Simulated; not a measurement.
# Sn11O24, PBE +U: a self-consistent calculation at fixed positions

Program: an electronic-structure code (development build), plane waves with its own PAW datasets. The cell is a crystal's, with a point defect. It was generated, and needn't be a real material.

## Input

Lengths are in Å, energies in eV and positions fractional. Keys for the starting density, mixing and convergence are left out.

```yaml
crystal:
  lattice:
    - [4.7345819, 4.7345819, 0.0]
    - [-4.7345819, 4.7345819, 0.0]
    - [0.0, 0.0, 9.37447215]
  atoms:
    - { symbol: Sn, position: [0.0, 0.0, 0.333333333] }
    - { symbol: Sn, position: [0.0, 0.0, 0.666666667] }
    - { symbol: Sn, position: [0.5, 0.5, 0.0] }
    - { symbol: Sn, position: [0.5, 0.5, 0.333333333] }
    - { symbol: Sn, position: [0.5, 0.5, 0.666666667] }
    - { symbol: Sn, position: [0.5, 0.0, 0.166666667] }
    - { symbol: Sn, position: [0.5, 0.0, 0.5] }
    - { symbol: Sn, position: [0.5, 0.0, 0.833333333] }
    - { symbol: Sn, position: [0.0, 0.5, 0.166666667] }
    - { symbol: Sn, position: [0.0, 0.5, 0.5] }
    - { symbol: Sn, position: [0.0, 0.5, 0.833333333] }
    - { symbol: O, position: [0.300527129, 0.0, 0.0], spin: 1.0 }
    - { symbol: O, position: [0.304, 0.0, 0.333333333] }
    - { symbol: O, position: [0.304, 0.0, 0.666666667] }
    - { symbol: O, position: [0.804, 0.5, 0.0] }
    - { symbol: O, position: [0.804, 0.5, 0.333333333] }
    - { symbol: O, position: [0.804, 0.5, 0.666666667] }
    - { symbol: O, position: [0.699472871, 0.0, 0.0] }
    - { symbol: O, position: [0.696, 0.0, 0.333333333] }
    - { symbol: O, position: [0.696, 0.0, 0.666666667] }
    - { symbol: O, position: [0.196, 0.5, 0.0] }
    - { symbol: O, position: [0.196, 0.5, 0.333333333] }
    - { symbol: O, position: [0.196, 0.5, 0.666666667] }
    - { symbol: O, position: [0.5, 0.696, 0.166666667] }
    - { symbol: O, position: [0.5, 0.696, 0.5] }
    - { symbol: O, position: [0.5, 0.696, 0.833333333] }
    - { symbol: O, position: [0.0, 0.193766344, 0.164767299], spin: 1.0 }
    - { symbol: O, position: [0.0, 0.196, 0.5] }
    - { symbol: O, position: [0.0, 0.193766344, 0.835232701], spin: 1.0 }
    - { symbol: O, position: [0.5, 0.304, 0.166666667] }
    - { symbol: O, position: [0.5, 0.304, 0.5] }
    - { symbol: O, position: [0.5, 0.304, 0.833333333] }
    - { symbol: O, position: [0.0, 0.806233656, 0.164767299], spin: 1.0 }
    - { symbol: O, position: [0.0, 0.804, 0.5] }
    - { symbol: O, position: [0.0, 0.806233656, 0.835232701] }
kpoints:
  mp_grid: { grid: [3, 3, 2], shift: [0.0, 0.0, 0.5] }
magnetization:
  spin_polarized: true
scf:
  occupations: { method: fermi_dirac }
hamiltonian:
  pseudopotentials: { kind: paw }
  xc: pbe
  hubbard:
    projectors: all-electron-ortho-atomic
    sites: [{ species: O, l: p, u_eff: 5.43 }]
basis:
  ecutwfc: 420
```

## Result

- Free energy: -79824.4518 eV per cell, -2280.6986 eV per atom (its zero depends on the PAW datasets)
- Energy extrapolated to zero smearing: -79824.4500 eV per cell
- Valence electrons: 298
- k-points at the start of the run: 9
- Spin: collinear

Electrons near each atom are the smooth valence density's integral over a sphere (radii in Å: Sn 1.40, O 0.95). The spheres may overlap, only waves up to 11 Å⁻¹ are summed, and the values aren't ionic charges. The spin moments are the program's own, from other spheres that don't overlap.

| Atom | Electrons | Spin moment, μB |
|---|---|---|
| Sn 1 | 12.74 | 0.00 |
| Sn 2 | 12.74 | 0.00 |
| Sn 3 | 12.75 | 0.00 |
| Sn 4 | 12.77 | 0.00 |
| Sn 5 | 12.76 | 0.00 |
| Sn 6 | 12.76 | -0.01 |
| Sn 7 | 12.76 | 0.00 |
| Sn 8 | 12.73 | -0.01 |
| Sn 9 | 12.74 | 0.00 |
| Sn 10 | 12.76 | 0.00 |
| Sn 11 | 12.75 | 0.00 |
| O 12 | 5.60 | 0.52 |
| O 13 | 5.87 | 0.01 |
| O 14 | 5.87 | 0.01 |
| O 15 | 5.86 | 0.01 |
| O 16 | 5.87 | 0.01 |
| O 17 | 5.87 | 0.00 |
| O 18 | 5.60 | 0.52 |
| O 19 | 5.87 | 0.01 |
| O 20 | 5.87 | 0.01 |
| O 21 | 5.86 | 0.01 |
| O 22 | 5.87 | 0.01 |
| O 23 | 5.87 | 0.00 |
| O 24 | 5.87 | -0.01 |
| O 25 | 5.87 | 0.00 |
| O 26 | 5.87 | -0.01 |
| O 27 | 5.51 | 0.82 |
| O 28 | 5.87 | 0.00 |
| O 29 | 5.50 | 0.82 |
| O 30 | 5.87 | -0.01 |
| O 31 | 5.87 | 0.00 |
| O 32 | 5.87 | -0.01 |
| O 33 | 5.50 | 0.82 |
| O 34 | 5.87 | 0.00 |
| O 35 | 5.72 | 0.06 |

Long-wave Fourier components of the smooth valence density, as its integral over the cell times exp(-iG·r), in electrons:

| h k l | d, Å | Re | Im |
|---|---|---|---|
| 0 0 1 | 9.374 | -12.6 | 0.28 |
| 0 1 0 | 6.696 | -11.8 | 0.29 |
| 1 0 0 | 6.696 | -12.0 | 0.00 |
| 0 1 1 | 5.449 | -11.3 | 0.26 |
| 0 1 -1 | 5.449 | -10.7 | 0.05 |
| 1 0 1 | 5.449 | -10.8 | 0.30 |
| 1 0 -1 | 5.449 | -10.8 | -0.30 |
| 1 1 0 | 4.735 | -10.1 | 0.31 |
| 1 -1 0 | 4.735 | -10.1 | -0.31 |
| 0 0 2 | 4.687 | -9.64 | 0.27 |
| 1 1 1 | 4.226 | -9.83 | 0.21 |
| 1 1 -1 | 4.226 | -9.30 | 0.04 |
| 1 -1 1 | 4.226 | -9.30 | -0.04 |
| 1 -1 -1 | 4.226 | -9.83 | -0.21 |

This state isn't known to be the ground state.
